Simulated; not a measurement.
# CaGa, a composed functional: a self-consistent calculation at fixed positions

Program: an electronic-structure code (development build), plane waves with its own PAW datasets. The cell is a known structure type with other elements put in, at an estimated volume. It was generated, and needn't be a real material.

## Input

Lengths are in Å, energies in eV and positions fractional. Keys for the starting density, mixing and convergence are left out.

```yaml
crystal:
  lattice:
    - [0.0, 2.894909, 2.894909]
    - [2.894909, 0.0, 2.894909]
    - [2.894909, 2.894909, 0.0]
  atoms:
    - { symbol: Ca, position: [0.0, 0.0, 0.0] }
    - { symbol: Ga, position: [0.5, 0.5, 0.5] }
kpoints:
  mp_grid: { grid: [3, 3, 3], shift: [0, 0, 0] }
magnetization:
  spin_polarized: false
scf:
  occupations: { method: fermi_dirac }
hamiltonian:
  pseudopotentials: { kind: paw }
  xc: { preset: r2scan0, exx: 0.198 }
basis:
  ecutwfc: 500
```

## Result

The hybrid ran on the mesh above. Its free energy and density were then corrected to a 5×5×5 mesh, by adding the change that an r2SCAN run showed between the two meshes.

- Free energy: -5610.7320 eV per cell, -2805.3660 eV per atom (its zero depends on the PAW datasets)
- Valence electrons: 23
- k-points at the start of the run: 4
- Spin: not polarised

Electrons near each atom are the smooth valence density's integral over a sphere (radii in Å: Ca 1.40, Ga 1.40). The spheres may overlap, only waves up to 11 Å⁻¹ are summed, and the values aren't ionic charges.

| Atom | Electrons |
|---|---|
| Ca 1 | 8.45 |
| Ga 2 | 11.91 |

Long-wave Fourier components of the smooth valence density, as its integral over the cell times exp(-iG·r), in electrons:

| h k l | d, Å | Re | Im |
|---|---|---|---|
| 0 1 0 | 3.343 | -3.53 | 0.00 |
| 1 0 0 | 3.343 | -3.53 | 0.00 |
| 0 0 1 | 3.343 | -3.53 | 0.00 |
| 1 1 1 | 3.343 | -3.53 | 0.00 |
| 0 1 1 | 2.895 | 14.2 | 0.00 |
| 1 0 1 | 2.895 | 14.2 | 0.00 |
| 1 1 0 | 2.895 | 14.2 | 0.00 |
| 0 1 -1 | 2.047 | 10.8 | 0.00 |
| 1 0 -1 | 2.047 | 10.8 | 0.00 |
| 1 1 2 | 2.047 | 10.8 | 0.00 |
| 1 2 1 | 2.047 | 10.8 | 0.00 |
| 1 -1 0 | 2.047 | 10.8 | 0.00 |
| 2 1 1 | 2.047 | 10.8 | 0.00 |
| 0 1 2 | 1.746 | -3.34 | 0.00 |

This state isn't known to be the ground state.
